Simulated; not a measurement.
# I2CH2Ir2Mn6N2, PBE: a self-consistent calculation at fixed positions

Program: an electronic-structure code (development build), plane waves with its own PAW datasets. The cell is a stack of two films. It was generated, and needn't be a real material.

## Input

Lengths are in Å, energies in eV and positions fractional. Keys for the starting density, mixing and convergence are left out.

```yaml
crystal:
  lattice:
    - [3.886333, -0.011078, 0.04561]
    - [-0.855037, 3.9942, -0.054645]
    - [0.166115, -0.170888, 15.861943]
  atoms:
    - { symbol: I, position: [0.777175, 0.787744, 0.357678] }
    - { symbol: I, position: [0.813858, 0.785308, 0.106913] }
    - { symbol: C, position: [0.568409, 0.54489, 0.237862] }
    - { symbol: H, position: [0.324102, 0.534842, 0.232916] }
    - { symbol: H, position: [0.547096, 0.288798, 0.232105] }
    - { symbol: Ir, position: [0.789982, 0.667857, 0.540484] }
    - { symbol: Ir, position: [0.79615, 0.66766, 0.777727] }
    - { symbol: Mn, position: [0.819835, 0.17966, 0.670037] }
    - { symbol: Mn, position: [0.823769, 0.141613, 0.904281] }
    - { symbol: Mn, position: [0.306885, 0.667895, 0.66717] }
    - { symbol: Mn, position: [0.289046, 0.63082, 0.903165] }
    - { symbol: Mn, position: [0.32082, 0.152935, 0.542361] }
    - { symbol: Mn, position: [0.322037, 0.178645, 0.779613] }
    - { symbol: "N", position: [0.30854, 0.172659, 0.660821] }
    - { symbol: "N", position: [0.317235, 0.177541, 0.903314] }
kpoints:
  mp_grid: { grid: [5, 5, 2], shift: [0.5, 0.0, 0.5] }
magnetization:
  spin_polarized: false
scf:
  occupations: { method: fermi_dirac }
  lower_state_search: "off"
hamiltonian:
  pseudopotentials: { kind: paw }
  xc: pbe
basis:
  ecutwfc: 420
```

## Result

- Free energy: -63332.7075 eV per cell, -4222.1805 eV per atom (its zero depends on the PAW datasets)
- Energy extrapolated to zero smearing: -63332.3410 eV per cell
- Valence electrons: 174
- k-points at the start of the run: 25
- Spin: not polarised

Electrons near each atom are the smooth valence density's integral over a sphere (radii in Å: I 1.40, C 1.06, H 0.66, Ir 1.40, Mn 1.40, N 1.02). The spheres may overlap, only waves up to 11 Å⁻¹ are summed, and the values aren't ionic charges.

| Atom | Electrons |
|---|---|
| I 1 | 15.06 |
| I 2 | 15.00 |
| C 3 | 4.24 |
| H 4 | 1.09 |
| H 5 | 0.94 |
| Ir 6 | 15.75 |
| Ir 7 | 15.97 |
| Mn 8 | 15.15 |
| Mn 9 | 14.84 |
| Mn 10 | 14.94 |
| Mn 11 | 14.70 |
| Mn 12 | 14.65 |
| Mn 13 | 15.29 |
| N 14 | 5.15 |
| N 15 | 4.99 |

Long-wave Fourier components of the smooth valence density, as its integral over the cell times exp(-iG·r), in electrons:

| h k l | d, Å | Re | Im |
|---|---|---|---|
| 0 0 1 | 15.856 | -10.3 | 59.3 |
| 0 0 2 | 7.928 | -12.5 | -2.82 |
| 0 0 3 | 5.285 | -5.05 | 10.8 |
| 0 1 0 | 3.991 | 3.73 | 17.2 |
| 0 0 4 | 3.964 | -22.0 | -3.58 |
| 0 1 -1 | 3.890 | -22.8 | -1.38 |
| 0 1 1 | 3.850 | 21.9 | -0.07 |
| 1 0 0 | 3.797 | -0.35 | 17.3 |
| 1 0 1 | 3.708 | 25.9 | -4.04 |
| 1 0 -1 | 3.679 | -16.5 | 1.99 |
| 0 1 -2 | 3.597 | 3.75 | 1.13 |
| 0 1 2 | 3.534 | 5.62 | 1.44 |
| 1 0 2 | 3.448 | 3.98 | -0.74 |
| 1 0 -2 | 3.402 | 4.07 | -0.44 |

This state isn't known to be the ground state.
